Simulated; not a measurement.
# Co4Tm2, r2SCAN: a self-consistent calculation at fixed positions

Program: an electronic-structure code (development build), plane waves with its own PAW datasets. The cell is a known structure type with other elements put in, then strained and with its atoms displaced. It was generated, and needn't be a real material.

## Input

Lengths are in Å, energies in eV and positions fractional. Keys for the starting density, mixing and convergence are left out.

```yaml
crystal:
  lattice:
    - [0.079967, 3.546472, 3.493535]
    - [3.729102, -0.053644, 3.627146]
    - [3.675961, 3.626942, -0.000503]
  atoms:
    - { symbol: Co, position: [0.567349, 0.596953, 0.676084] }
    - { symbol: Co, position: [0.125871, 0.58898, 0.632676] }
    - { symbol: Co, position: [0.606144, 0.65474, 0.108105] }
    - { symbol: Co, position: [0.632201, 0.135192, 0.594062] }
    - { symbol: Tm, position: [0.988616, 0.962154, 0.97869] }
    - { symbol: Tm, position: [0.257882, 0.285463, 0.240993] }
kpoints:
  mp_grid: { grid: [5, 4, 4], shift: [0.5, 0.5, 0.0] }
magnetization:
  spin_polarized: false
scf:
  occupations: { method: fermi_dirac }
  lower_state_search: standard
hamiltonian:
  pseudopotentials: { kind: paw }
  xc: r2scan
basis:
  ecutwfc: 500
```

## Result

- Free energy: -46368.1851 eV per cell, -7728.0308 eV per atom (its zero depends on the PAW datasets)
- Energy extrapolated to zero smearing: -46367.7442 eV per cell
- Valence electrons: 114
- k-points at the start of the run: 40
- Spin: not polarised

Electrons near each atom are the smooth valence density's integral over a sphere (radii in Å: Co 1.39, Tm 1.40). The spheres may overlap, only waves up to 11 Å⁻¹ are summed, and the values aren't ionic charges.

| Atom | Electrons |
|---|---|
| Co 1 | 16.81 |
| Co 2 | 16.75 |
| Co 3 | 16.72 |
| Co 4 | 16.67 |
| Tm 5 | 21.04 |
| Tm 6 | 21.09 |

Long-wave Fourier components of the smooth valence density, as its integral over the cell times exp(-iG·r), in electrons:

| h k l | d, Å | Re | Im |
|---|---|---|---|
| 0 1 0 | 4.263 | -8.90 | 3.37 |
| 0 0 1 | 4.180 | 2.42 | 6.66 |
| 1 1 1 | 4.177 | 0.94 | 4.66 |
| 1 0 0 | 4.056 | -6.62 | -1.81 |
| 0 1 1 | 3.661 | -1.20 | 9.45 |
| 1 0 1 | 3.611 | -0.09 | 3.20 |
| 1 1 0 | 3.557 | 4.42 | 11.4 |
| 1 2 1 | 2.600 | 24.0 | 1.01 |
| 0 1 -1 | 2.583 | 27.0 | 12.5 |
| 1 1 2 | 2.582 | 25.7 | 9.70 |
| 1 -1 0 | 2.560 | 27.6 | 8.11 |
| 1 0 -1 | 2.505 | 25.0 | 1.54 |
| 2 1 1 | 2.488 | 27.4 | -2.67 |
| 0 2 1 | 2.225 | 24.2 | 39.1 |

This state isn't known to be the ground state.
